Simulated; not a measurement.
# O3Ni2Fe2, r2SCAN: a self-consistent calculation at fixed positions

Program: an electronic-structure code (development build), plane waves with its own PAW datasets. The cell is a known structure type with other elements put in, at an estimated volume. It was generated, and needn't be a real material.

## Input

Lengths are in Å, energies in eV and positions fractional. Keys for the starting density, mixing and convergence are left out.

```yaml
crystal:
  lattice:
    - [2.24882505, 3.8950793, 0.0]
    - [-2.24882505, 3.8950793, 0.0]
    - [0.0, -2.59671689, 3.71996245]
  atoms:
    - { symbol: O, position: [0.0, 0.0, 0.5] }
    - { symbol: O, position: [0.5, 0.0, 0.5] }
    - { symbol: O, position: [0.0, 0.5, 0.5] }
    - { symbol: Ni, position: [0.2351, 0.2351, 0.7053] }
    - { symbol: Ni, position: [0.7649, 0.7649, 0.2947] }
    - { symbol: Fe, position: [0.0, 0.0, 0.0] }
    - { symbol: Fe, position: [0.5, 0.5, 0.5] }
kpoints:
  mp_grid: { grid: [5, 5, 5], shift: [0.0, 0.0, 0.5] }
magnetization:
  spin_polarized: true
scf:
  occupations: { method: fermi_dirac }
hamiltonian:
  pseudopotentials: { kind: paw }
  xc: r2scan
basis:
  ecutwfc: 500
```

## Result

- Free energy: -22350.4935 eV per cell, -3192.9276 eV per atom (its zero depends on the PAW datasets)
- Energy extrapolated to zero smearing: -22350.4255 eV per cell
- Valence electrons: 86
- k-points at the start of the run: 19
- Spin: collinear
- Total spin moment of the cell: about 7.0 μB

Electrons near each atom are the smooth valence density's integral over a sphere (radii in Å: O 0.95, Ni 1.38, Fe 1.40). The spheres may overlap, only waves up to 11 Å⁻¹ are summed, and the values aren't ionic charges. The spin moments are the program's own, from other spheres that don't overlap.

| Atom | Electrons | Spin moment, μB |
|---|---|---|
| O 1 | 6.44 | 0.09 |
| O 2 | 6.44 | 0.09 |
| O 3 | 6.44 | 0.09 |
| Ni 4 | 22.13 | 0.13 |
| Ni 5 | 22.13 | 0.13 |
| Fe 6 | 15.33 | 3.23 |
| Fe 7 | 15.40 | 3.15 |

Long-wave Fourier components of the smooth valence density, as its integral over the cell times exp(-iG·r), in electrons:

| h k l | d, Å | Re | Im |
|---|---|---|---|
| 0 0 1 | 3.720 | -22.7 | 0.00 |
| 1 0 0 | 3.678 | 7.56 | 0.00 |
| 1 1 -1 | 3.678 | 7.56 | 0.00 |
| 0 1 0 | 3.678 | 7.56 | 0.00 |
| 1 0 -1 | 3.194 | -8.43 | 0.00 |
| 0 1 -1 | 3.194 | -8.43 | 0.00 |
| 1 1 0 | 3.194 | -8.43 | 0.00 |
| 1 0 1 | 2.268 | 36.7 | 0.00 |
| 0 1 1 | 2.268 | 36.7 | 0.00 |
| 1 1 -2 | 2.268 | 36.7 | 0.00 |
| 1 -1 0 | 2.249 | 38.2 | 0.00 |
| 2 1 -1 | 2.249 | 38.2 | 0.00 |
| 1 2 -1 | 2.249 | 38.2 | 0.00 |
| 1 0 -2 | 1.937 | 12.3 | 0.00 |

This state isn't known to be the ground state.
